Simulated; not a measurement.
# RhIr3Lu2, a composed functional: a self-consistent calculation at fixed positions

Program: an electronic-structure code (development build), plane waves with its own PAW datasets. The cell is a crystal's, with a point defect. It was generated, and needn't be a real material.

## Input

Lengths are in Å, energies in eV and positions fractional. Keys for the starting density, mixing and convergence are left out.

```yaml
crystal:
  lattice:
    - [0.073695, 3.564632, 3.722589]
    - [3.775733, 0.004855, 3.791429]
    - [3.754116, 3.611855, 0.026472]
  atoms:
    - { symbol: Rh, position: [0.618257, 0.653305, 0.620552] }
    - { symbol: Ir, position: [0.111918, 0.649599, 0.630817] }
    - { symbol: Ir, position: [0.634129, 0.599775, 0.133077] }
    - { symbol: Ir, position: [0.61572, 0.123667, 0.639469] }
    - { symbol: Lu, position: [0.012111, 0.979476, 0.018967] }
    - { symbol: Lu, position: [0.250128, 0.287577, 0.240202] }
kpoints:
  mp_grid: { grid: [4, 4, 4], shift: [0.5, 0.5, 0.0] }
magnetization:
  spin_polarized: false
scf:
  occupations: { method: fermi_dirac }
  lower_state_search: "off"
hamiltonian:
  pseudopotentials: { kind: paw }
  xc: { exchange: { b88: 0.16, pbe: 0.84 }, correlation: pbe }
basis:
  ecutwfc: 420
```

## Result

- Free energy: -71710.5898 eV per cell, -11951.7650 eV per atom (its zero depends on the PAW datasets)
- Energy extrapolated to zero smearing: -71710.5211 eV per cell
- Valence electrons: 118
- k-points at the start of the run: 32
- Spin: not polarised

Electrons near each atom are the smooth valence density's integral over a sphere (radii in Å: Rh 1.40, Ir 1.40, Lu 1.40). The spheres may overlap, only waves up to 11 Å⁻¹ are summed, and the values aren't ionic charges.

| Atom | Electrons |
|---|---|
| Rh 1 | 16.64 |
| Ir 2 | 16.34 |
| Ir 3 | 16.30 |
| Ir 4 | 16.29 |
| Lu 5 | 23.06 |
| Lu 6 | 23.06 |

Long-wave Fourier components of the smooth valence density, as its integral over the cell times exp(-iG·r), in electrons:

| h k l | d, Å | Re | Im |
|---|---|---|---|
| 1 1 1 | 4.292 | 6.15 | 0.44 |
| 0 1 0 | 4.285 | -1.14 | 2.83 |
| 0 0 1 | 4.255 | 3.29 | -3.68 |
| 1 0 0 | 4.181 | 2.00 | -2.96 |
| 1 1 0 | 3.743 | 0.10 | 5.07 |
| 0 1 1 | 3.727 | -4.14 | 3.20 |
| 1 0 1 | 3.585 | 0.88 | -5.49 |
| 1 2 1 | 2.675 | 29.5 | -2.98 |
| 1 0 -1 | 2.608 | 32.1 | 0.13 |
| 0 1 -1 | 2.604 | 30.9 | -6.32 |
| 1 1 2 | 2.603 | 29.9 | -6.14 |
| 2 1 1 | 2.574 | 29.7 | -3.88 |
| 1 -1 0 | 2.565 | 30.9 | -1.72 |
| 1 2 0 | 2.267 | 29.6 | 26.4 |

This state isn't known to be the ground state.
